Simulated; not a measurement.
# Be2O2, PBEsol: a self-consistent calculation at fixed positions

Program: an electronic-structure code (development build), plane waves with its own PAW datasets. The cell matches entry 9015790 of the Crystallography Open Database, at 1.049 times its volume per atom.

## Input

Lengths are in Å, energies in eV and positions fractional. Keys for the starting density, mixing and convergence are left out.

```yaml
crystal:
  lattice:
    - [2.7438827, 0.0, 0.0]
    - [-1.37194135, 2.3762703, 0.0]
    - [0.0, 0.0, 4.4560403]
  atoms:
    - { symbol: Be, position: [0.33333, 0.66667, 0.0] }
    - { symbol: Be, position: [0.66666, 0.33333, 0.5] }
    - { symbol: O, position: [0.33333, 0.66667, 0.3773] }
    - { symbol: O, position: [0.66666, 0.33333, 0.8773] }
kpoints:
  mp_grid: { grid: [7, 7, 4], shift: [0.0, 0.0, 0.5] }
magnetization:
  spin_polarized: false
scf:
  occupations: { method: fermi_dirac }
  lower_state_search: "off"
hamiltonian:
  pseudopotentials: { kind: paw }
  xc: pbesol
basis:
  ecutwfc: 420
```

## Result

- Free energy: -1308.4688 eV per cell, -327.1172 eV per atom (its zero depends on the PAW datasets)
- Energy extrapolated to zero smearing: -1308.4688 eV per cell
- Valence electrons: 16
- k-points at the start of the run: 16
- Spin: not polarised

Electrons near each atom are the smooth valence density's integral over a sphere (radii in Å: Be 1.31, O 0.95). The spheres may overlap, only waves up to 11 Å⁻¹ are summed, and the values aren't ionic charges.

| Atom | Electrons |
|---|---|
| Be 1 | 4.05 |
| Be 2 | 4.05 |
| O 3 | 5.88 |
| O 4 | 5.88 |

Long-wave Fourier components of the smooth valence density, as its integral over the cell times exp(-iG·r), in electrons:

| h k l | d, Å | Re | Im |
|---|---|---|---|
| 0 1 0 | 2.376 | -4.03 | 0.00 |
| 1 0 0 | 2.376 | -4.03 | 0.00 |
| 1 -1 0 | 2.376 | -4.03 | 0.00 |
| 0 0 2 | 2.228 | 0.57 | 7.05 |
| 0 1 1 | 2.097 | 3.94 | -3.82 |
| 0 1 -1 | 2.097 | -3.94 | -3.82 |
| 1 0 1 | 2.097 | -3.94 | 3.82 |
| 1 0 -1 | 2.097 | 3.94 | 3.82 |
| 1 -1 1 | 2.097 | 3.94 | -3.82 |
| 1 -1 -1 | 2.097 | -3.94 | -3.82 |
| 0 1 2 | 1.625 | -0.07 | -2.13 |
| 0 1 -2 | 1.625 | -0.07 | 2.13 |
| 1 0 2 | 1.625 | -0.07 | -2.13 |
| 1 0 -2 | 1.625 | -0.07 | 2.13 |

This state isn't known to be the ground state.
